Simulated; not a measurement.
# Bi4MnSe7, r2SCAN: a self-consistent calculation at fixed positions

Program: an electronic-structure code (development build), plane waves with its own PAW datasets. The cell is a known structure type with other elements put in, at an estimated volume. It was generated, and needn't be a real material.

## Input

Lengths are in Å, energies in eV and positions fractional. Keys for the starting density, mixing and convergence are left out.

```yaml
crystal:
  lattice:
    - [0.0, 4.105085, 0.0]
    - [6.677744, -2.052543, 0.0]
    - [3.115719, 0.0, -11.830153]
  atoms:
    - { symbol: Bi, position: [0.12159, 0.24318, 0.07234] }
    - { symbol: Bi, position: [0.87841, 0.75682, 0.92766] }
    - { symbol: Bi, position: [0.3212, 0.6424, 0.33743] }
    - { symbol: Bi, position: [0.6788, 0.3576, 0.66257] }
    - { symbol: Mn, position: [0.0, 0.0, 0.5] }
    - { symbol: Se, position: [0.969, 0.938, 0.3005] }
    - { symbol: Se, position: [0.031, 0.062, 0.6995] }
    - { symbol: Se, position: [0.2574, 0.5148, 0.8559] }
    - { symbol: Se, position: [0.7426, 0.4852, 0.1441] }
    - { symbol: Se, position: [0.351, 0.702, 0.5473] }
    - { symbol: Se, position: [0.649, 0.298, 0.4527] }
    - { symbol: Se, position: [0.5, 0.0, 0.0] }
kpoints:
  mp_grid: { grid: [5, 3, 2], shift: [0.5, 0.0, 0.5] }
magnetization:
  spin_polarized: false
scf:
  occupations: { method: gaussian, width: 0.0128 }
  lower_state_search: "off"
hamiltonian:
  pseudopotentials: { kind: paw }
  xc: r2scan
basis:
  ecutwfc: 500
```

## Result

- Free energy: -91897.4814 eV per cell, -7658.1234 eV per atom (its zero depends on the PAW datasets)
- Energy extrapolated to zero smearing: -91897.4797 eV per cell
- Valence electrons: 187
- k-points at the start of the run: 15
- Spin: not polarised

Electrons near each atom are the smooth valence density's integral over a sphere (radii in Å: Bi 1.40, Mn 1.40, Se 1.40). The spheres may overlap, only waves up to 11 Å⁻¹ are summed, and the values aren't ionic charges.

| Atom | Electrons |
|---|---|
| Bi 1 | 12.64 |
| Bi 2 | 12.64 |
| Bi 3 | 12.65 |
| Bi 4 | 12.65 |
| Mn 5 | 14.02 |
| Se 6 | 15.03 |
| Se 7 | 15.03 |
| Se 8 | 14.99 |
| Se 9 | 14.99 |
| Se 10 | 15.01 |
| Se 11 | 15.01 |
| Se 12 | 15.04 |

Long-wave Fourier components of the smooth valence density, as its integral over the cell times exp(-iG·r), in electrons:

| h k l | d, Å | Re | Im |
|---|---|---|---|
| 0 0 1 | 11.830 | -8.53 | 0.00 |
| 0 1 0 | 6.457 | 2.80 | 0.00 |
| 0 1 1 | 6.394 | -1.95 | 0.00 |
| 0 0 2 | 5.915 | 25.6 | 0.00 |
| 0 1 -1 | 5.144 | -13.3 | 0.00 |
| 0 1 2 | 5.049 | -14.8 | 0.00 |
| 0 0 3 | 3.943 | 6.20 | 0.00 |
| 1 0 0 | 3.912 | 13.5 | 0.00 |
| 1 -1 0 | 3.912 | 13.5 | 0.00 |
| 0 1 -2 | 3.896 | 35.2 | 0.00 |
| 0 1 3 | 3.827 | -7.85 | 0.00 |
| 1 0 1 | 3.803 | 7.70 | 0.00 |
| 1 -1 -1 | 3.803 | 7.70 | 0.00 |
| 1 0 -1 | 3.632 | -11.1 | 0.00 |

This state isn't known to be the ground state.
